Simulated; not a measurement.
# Pb4Mg4Ba2, r2SCAN: a self-consistent calculation at fixed positions

Program: an electronic-structure code (development build), plane waves with its own PAW datasets. The cell is a slab in vacuum. It was generated, and needn't be a real material.

## Input

Lengths are in Å, energies in eV and positions fractional. Keys for the starting density, mixing and convergence are left out.

```yaml
crystal:
  lattice:
    - [4.853824, 0.0, 0.0]
    - [-0.129458, 4.770766, 0.0]
    - [0.0, 0.0, 27.32830749]
  atoms:
    - { symbol: Pb, position: [0.06467, 0.426823, 0.48032271] }
    - { symbol: Pb, position: [0.486529, 0.909962, 0.60120961] }
    - { symbol: Mg, position: [0.947277, 0.027856, 0.52279957] }
    - { symbol: Mg, position: [0.521156, 0.529259, 0.53014172] }
    - { symbol: Mg, position: [0.981086, 0.488589, 0.36663804] }
    - { symbol: Mg, position: [0.482167, 0.971733, 0.6889672] }
    - { symbol: Ba, position: [0.873075, 0.449285, 0.65589096] }
    - { symbol: Ba, position: [0.52487, 0.930832, 0.40861396] }
    - { symbol: Pb, position: [0.988287, 0.035831, 0.3110328] }
    - { symbol: Pb, position: [0.506273, 0.519723, 0.31203228] }
kpoints:
  mp_grid: { grid: [4, 4, 1], shift: [0.5, 0.5, 0.0] }
magnetization:
  spin_polarized: false
scf:
  occupations: { method: fermi_dirac, width: 0.0419 }
  lower_state_search: "off"
hamiltonian:
  pseudopotentials: { kind: paw }
  xc: r2scan
efield:
  axis: 3
  dipole_correction: true
basis:
  ecutwfc: 500
```

## Result

- Free energy: -67315.8621 eV per cell, -6731.5862 eV per atom (its zero depends on the PAW datasets)
- Energy extrapolated to zero smearing: -67315.8462 eV per cell
- Valence electrons: 116
- k-points at the start of the run: 8
- Spin: not polarised

Electrons near each atom are the smooth valence density's integral over a sphere (radii in Å: Pb 1.40, Mg 1.40, Ba 1.40). The spheres may overlap, only waves up to 11 Å⁻¹ are summed, and the values aren't ionic charges.

| Atom | Electrons |
|---|---|
| Pb 1 | 12.35 |
| Pb 2 | 12.31 |
| Mg 3 | 9.13 |
| Mg 4 | 8.99 |
| Mg 5 | 9.09 |
| Mg 6 | 9.07 |
| Ba 7 | 7.39 |
| Ba 8 | 7.40 |
| Pb 9 | 12.08 |
| Pb 10 | 12.08 |

Long-wave Fourier components of the smooth valence density, as its integral over the cell times exp(-iG·r), in electrons:

| h k l | d, Å | Re | Im |
|---|---|---|---|
| 0 0 1 | 27.328 | -79.1 | -11.2 |
| 0 0 2 | 13.664 | 8.45 | 5.67 |
| 0 0 3 | 9.109 | 25.3 | 10.8 |
| 0 0 4 | 6.832 | -3.86 | -18.2 |
| 0 0 5 | 5.466 | -29.0 | 9.68 |
| 1 0 0 | 4.852 | -3.13 | 5.35 |
| 1 0 1 | 4.777 | -1.52 | -18.0 |
| 1 0 -1 | 4.777 | 0.44 | 12.3 |
| 0 1 0 | 4.771 | -1.03 | 1.55 |
| 0 1 1 | 4.700 | -0.53 | 11.6 |
| 0 1 -1 | 4.700 | 7.30 | -13.3 |
| 1 0 2 | 4.572 | 9.25 | 15.7 |
| 1 0 -2 | 4.572 | 5.30 | -20.1 |
| 0 0 6 | 4.555 | 30.5 | 1.69 |

This state isn't known to be the ground state.
